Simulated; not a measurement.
# HfF6Rb2, PBE: a self-consistent calculation at fixed positions

Program: an electronic-structure code (development build), plane waves with its own PAW datasets. The cell matches entry 1534288 of the Crystallography Open Database, at 1.008 times its volume per atom.

## Input

Lengths are in Å, energies in eV and positions fractional. Keys for the starting density, mixing and convergence are left out.

```yaml
crystal:
  lattice:
    - [6.150973, 0.0, 0.0]
    - [-3.075487, 5.326899, 0.0]
    - [0.0, 0.0, 4.828323]
  atoms:
    - { symbol: Hf, position: [0.0, 0.0, 0.0] }
    - { symbol: F, position: [0.167, 0.833, 0.206] }
    - { symbol: F, position: [0.167, 0.334, 0.206] }
    - { symbol: F, position: [0.666, 0.833, 0.206] }
    - { symbol: F, position: [0.833, 0.167, 0.794] }
    - { symbol: F, position: [0.334, 0.167, 0.794] }
    - { symbol: F, position: [0.833, 0.666, 0.794] }
    - { symbol: Rb, position: [0.3333, 0.6667, 0.691] }
    - { symbol: Rb, position: [0.6667, 0.3333, 0.309] }
kpoints:
  mp_grid: { grid: [4, 4, 4], shift: [0.0, 0.0, 0.5] }
magnetization:
  spin_polarized: false
scf:
  occupations: { method: fermi_dirac }
  lower_state_search: "off"
hamiltonian:
  pseudopotentials: { kind: paw }
  xc: pbe
basis:
  ecutwfc: 420
```

## Result

- Free energy: -27120.0956 eV per cell, -3013.3440 eV per atom (its zero depends on the PAW datasets)
- Energy extrapolated to zero smearing: -27120.0956 eV per cell
- Valence electrons: 86
- k-points at the start of the run: 20
- Spin: not polarised

Electrons near each atom are the smooth valence density's integral over a sphere (radii in Å: Hf 1.40, F 0.96, Rb 1.40). The spheres may overlap, only waves up to 11 Å⁻¹ are summed, and the values aren't ionic charges.

| Atom | Electrons |
|---|---|
| Hf 1 | 24.34 |
| F 2 | 6.72 |
| F 3 | 6.72 |
| F 4 | 6.72 |
| F 5 | 6.72 |
| F 6 | 6.72 |
| F 7 | 6.72 |
| Rb 8 | 7.45 |
| Rb 9 | 7.45 |

Long-wave Fourier components of the smooth valence density, as its integral over the cell times exp(-iG·r), in electrons:

| h k l | d, Å | Re | Im |
|---|---|---|---|
| 1 -1 0 | 5.327 | 21.8 | 0.00 |
| 0 1 0 | 5.327 | 21.8 | 0.00 |
| 1 0 0 | 5.327 | 21.8 | 0.00 |
| 0 0 1 | 4.828 | 27.5 | 0.00 |
| 1 -1 1 | 3.578 | 24.3 | 0.00 |
| 1 -1 -1 | 3.578 | 20.7 | 0.00 |
| 0 1 1 | 3.577 | 24.3 | 0.00 |
| 0 1 -1 | 3.577 | 20.7 | 0.00 |
| 1 0 1 | 3.577 | 20.7 | 0.00 |
| 1 0 -1 | 3.577 | 24.3 | 0.00 |
| 1 -2 0 | 3.075 | 14.9 | 0.00 |
| 2 -1 0 | 3.075 | 14.9 | 0.00 |
| 1 1 0 | 3.075 | 14.9 | 0.00 |
| 2 -2 0 | 2.663 | -3.04 | 0.00 |

This state isn't known to be the ground state.
